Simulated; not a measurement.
# Pd11AlSi6, a composed functional: a self-consistent calculation at fixed positions

Program: an electronic-structure code (development build), plane waves with its own PAW datasets. The cell is a crystal's, with a point defect. It was generated, and needn't be a real material.

## Input

Lengths are in Å, energies in eV and positions fractional. Keys for the starting density, mixing and convergence are left out.

```yaml
crystal:
  lattice:
    - [3.32073, 5.775906, -0.026458]
    - [-3.292611, 5.743526, 3.426702]
    - [-0.007069, -0.02821, 6.892944]
  atoms:
    - { symbol: Pd, position: [0.269689, 0.743256, 0.138132] }
    - { symbol: Pd, position: [0.264554, 0.719232, 0.623661] }
    - { symbol: Al, position: [0.75607, 0.9886, 0.012083] }
    - { symbol: Pd, position: [0.727689, 0.015622, 0.480262] }
    - { symbol: Pd, position: [0.98522, 0.293124, 0.360518] }
    - { symbol: Pd, position: [0.026751, 0.227746, 0.881341] }
    - { symbol: Pd, position: [0.578935, 0.403836, 0.037818] }
    - { symbol: Pd, position: [0.574469, 0.435465, 0.514198] }
    - { symbol: Pd, position: [0.379214, 0.9851, 0.266361] }
    - { symbol: Pd, position: [0.391112, 0.013213, 0.728033] }
    - { symbol: Pd, position: [0.999043, 0.622233, 0.444294] }
    - { symbol: Pd, position: [0.015446, 0.59998, 0.981885] }
    - { symbol: Si, position: [0.342104, 0.329618, 0.341943] }
    - { symbol: Si, position: [0.341456, 0.329745, 0.843113] }
    - { symbol: Si, position: [0.644156, 0.704287, 0.161179] }
    - { symbol: Si, position: [0.665562, 0.678307, 0.652412] }
    - { symbol: Si, position: [0.977787, 0.011246, 0.247421] }
    - { symbol: Si, position: [0.987619, 0.003659, 0.776671] }
kpoints:
  mp_grid: { grid: [3, 3, 3], shift: [0.0, 0.0, 0.0] }
magnetization:
  spin_polarized: false
scf:
  occupations: { method: tetrahedron }
  lower_state_search: "off"
hamiltonian:
  pseudopotentials: { kind: paw }
  xc:
    exchange: { pbe: { weight: 1.0, kappa: 1.203, mu: 0.1481 } }
    correlation: pbe
basis:
  ecutwfc: 420
```

## Result

- Free energy: -80406.3574 eV per cell, -4467.0199 eV per atom (its zero depends on the PAW datasets)
- Valence electrons: 225
- k-points at the start of the run: 14
- Spin: not polarised

Electrons near each atom are the smooth valence density's integral over a sphere (radii in Å: Pd 1.40, Al 1.40, Si 1.40). The spheres may overlap, only waves up to 11 Å⁻¹ are summed, and the values aren't ionic charges.

| Atom | Electrons |
|---|---|
| Pd 1 | 17.71 |
| Pd 2 | 17.56 |
| Al 3 | 2.61 |
| Pd 4 | 17.58 |
| Pd 5 | 17.43 |
| Pd 6 | 17.60 |
| Pd 7 | 17.35 |
| Pd 8 | 17.45 |
| Pd 9 | 17.47 |
| Pd 10 | 17.34 |
| Pd 11 | 17.42 |
| Pd 12 | 17.33 |
| Si 13 | 3.66 |
| Si 14 | 3.52 |
| Si 15 | 3.63 |
| Si 16 | 3.36 |
| Si 17 | 3.99 |
| Si 18 | 3.88 |

Long-wave Fourier components of the smooth valence density, as its integral over the cell times exp(-iG·r), in electrons:

| h k l | d, Å | Re | Im |
|---|---|---|---|
| 0 0 1 | 5.910 | -16.3 | -10.8 |
| 0 1 1 | 5.898 | -6.95 | 0.30 |
| 1 1 0 | 5.767 | 12.1 | -11.4 |
| 1 0 0 | 5.748 | 4.99 | -22.2 |
| 0 1 0 | 5.721 | -7.43 | 4.28 |
| 1 0 -1 | 4.810 | 3.23 | -11.3 |
| 1 1 1 | 4.771 | 1.63 | -12.8 |
| 1 1 -1 | 3.689 | 3.49 | -9.70 |
| 1 -1 -1 | 3.674 | 8.40 | -18.8 |
| 1 2 1 | 3.666 | 7.02 | -25.4 |
| 1 0 1 | 3.662 | 10.5 | -15.3 |
| 0 1 2 | 3.446 | -7.96 | 3.15 |
| 0 1 -1 | 3.341 | -12.7 | -7.70 |
| 0 2 1 | 3.334 | -3.80 | 1.28 |

This state isn't known to be the ground state.
